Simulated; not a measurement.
# Li3GdCs2, r2SCAN: a self-consistent calculation at fixed positions

Program: an electronic-structure code (development build), plane waves with its own PAW datasets. The cell is a known structure type with other elements put in, at an estimated volume. It was generated, and needn't be a real material.

## Input

Lengths are in Å, energies in eV and positions fractional. Keys for the starting density, mixing and convergence are left out.

```yaml
crystal:
  lattice:
    - [4.931789, 0.0, 0.0]
    - [-2.465894, 4.271056, 0.0]
    - [0.0, 0.0, 7.824575]
  atoms:
    - { symbol: Li, position: [0.3333, 0.6667, 0.643] }
    - { symbol: Li, position: [0.6667, 0.3333, 0.357] }
    - { symbol: Li, position: [0.0, 0.0, 0.5] }
    - { symbol: Gd, position: [0.0, 0.0, 0.0] }
    - { symbol: Cs, position: [0.3333, 0.6667, 0.24612] }
    - { symbol: Cs, position: [0.6667, 0.3333, 0.75388] }
kpoints:
  mp_grid: { grid: [4, 4, 3], shift: [0.0, 0.0, 0.0] }
magnetization:
  spin_polarized: false
scf:
  occupations: { method: fermi_dirac }
  lower_state_search: standard
hamiltonian:
  pseudopotentials: { kind: paw }
  xc: r2scan
basis:
  ecutwfc: 500
```

## Result

- Free energy: -21320.4593 eV per cell, -3553.4099 eV per atom (its zero depends on the PAW datasets)
- Energy extrapolated to zero smearing: -21320.3794 eV per cell
- Valence electrons: 45
- k-points at the start of the run: 17
- Spin: not polarised

Electrons near each atom are the smooth valence density's integral over a sphere (radii in Å: Li 1.40, Gd 1.40, Cs 1.40). The spheres may overlap, only waves up to 11 Å⁻¹ are summed, and the values aren't ionic charges.

| Atom | Electrons |
|---|---|
| Li 1 | 2.58 |
| Li 2 | 2.58 |
| Li 3 | 2.62 |
| Gd 4 | 15.89 |
| Cs 5 | 6.75 |
| Cs 6 | 6.75 |

Long-wave Fourier components of the smooth valence density, as its integral over the cell times exp(-iG·r), in electrons:

| h k l | d, Å | Re | Im |
|---|---|---|---|
| 0 0 1 | 7.825 | 10.6 | 0.00 |
| 0 1 0 | 4.271 | 8.40 | 0.00 |
| 1 0 0 | 4.271 | 8.40 | 0.00 |
| 1 -1 0 | 4.271 | 8.39 | 0.00 |
| 0 0 2 | 3.912 | 4.93 | 0.00 |
| 1 0 1 | 3.749 | 6.87 | 0.00 |
| 1 0 -1 | 3.749 | 15.9 | 0.00 |
| 0 1 1 | 3.749 | 15.9 | 0.00 |
| 0 1 -1 | 3.749 | 6.87 | 0.00 |
| 1 -1 1 | 3.749 | 15.9 | 0.00 |
| 1 -1 -1 | 3.749 | 6.87 | 0.00 |
| 0 1 2 | 2.885 | 18.1 | 0.00 |
| 0 1 -2 | 2.885 | 12.0 | 0.00 |
| 1 0 2 | 2.885 | 12.0 | 0.00 |

This state isn't known to be the ground state.
